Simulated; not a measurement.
# ZnNiCu2, r2SCAN: a self-consistent calculation at fixed positions

Program: an electronic-structure code (development build), plane waves with its own PAW datasets. The cell is strained, with displaced atoms. It was generated, and needn't be a real material.

## Input

Lengths are in Å, energies in eV and positions fractional. Keys for the starting density, mixing and convergence are left out.

```yaml
crystal:
  lattice:
    - [3.532949, -0.00517, 0.002583]
    - [-0.00517, 3.52838, 0.001625]
    - [0.002583, 0.001625, 3.529731]
  atoms:
    - { symbol: Zn, position: [0.488727, 0.43628, 0.981293] }
    - { symbol: Ni, position: [0.995712, 0.996179, 0.961795] }
    - { symbol: Cu, position: [0.00632, 0.51616, 0.46389] }
    - { symbol: Cu, position: [0.546589, 0.970324, 0.465146] }
kpoints:
  mp_grid: { grid: [5, 5, 5], shift: [0.5, 0.5, 0.5] }
magnetization:
  spin_polarized: false
scf:
  occupations: { method: gaussian, width: 0.0315 }
  lower_state_search: "off"
hamiltonian:
  pseudopotentials: { kind: paw }
  xc: r2scan
basis:
  ecutwfc: 500
```

## Result

- Free energy: -22433.5437 eV per cell, -5608.3859 eV per atom (its zero depends on the PAW datasets)
- Energy extrapolated to zero smearing: -22433.5433 eV per cell
- Valence electrons: 68
- k-points at the start of the run: 63
- Spin: not polarised

Electrons near each atom are the smooth valence density's integral over a sphere (radii in Å: Zn 1.40, Ni 1.38, Cu 1.40). The spheres may overlap, only waves up to 11 Å⁻¹ are summed, and the values aren't ionic charges.

| Atom | Electrons |
|---|---|
| Zn 1 | 11.89 |
| Ni 2 | 18.06 |
| Cu 3 | 19.11 |
| Cu 4 | 19.14 |

Long-wave Fourier components of the smooth valence density, as the integral over the cell of the density times exp(-iG·r), in electrons:

| h k l | d, Å | Re | Im |
|---|---|---|---|
| 1 0 0 | 3.533 | 6.17 | 3.63 |
| 0 0 1 | 3.530 | -7.05 | -2.34 |
| 0 1 0 | 3.528 | 6.03 | 1.23 |
| 1 -1 0 | 2.500 | -5.53 | 2.90 |
| 1 0 1 | 2.499 | 4.67 | -1.61 |
| 0 1 1 | 2.497 | 6.31 | -4.11 |
| 1 0 -1 | 2.495 | 3.27 | -5.26 |
| 0 1 -1 | 2.494 | 4.08 | -8.61 |
| 1 1 0 | 2.493 | -7.27 | 7.32 |
| 1 -1 1 | 2.041 | 38.9 | 1.52 |
| 1 -1 -1 | 2.040 | 36.4 | -14.6 |
| 1 1 1 | 2.038 | 38.5 | 8.92 |
| 1 1 -1 | 2.035 | 38.1 | -7.58 |
| 2 0 0 | 1.766 | 33.7 | -5.14 |

This state isn't known to be the ground state. Spin polarisation was switched off, and a magnetic state may lie much lower.
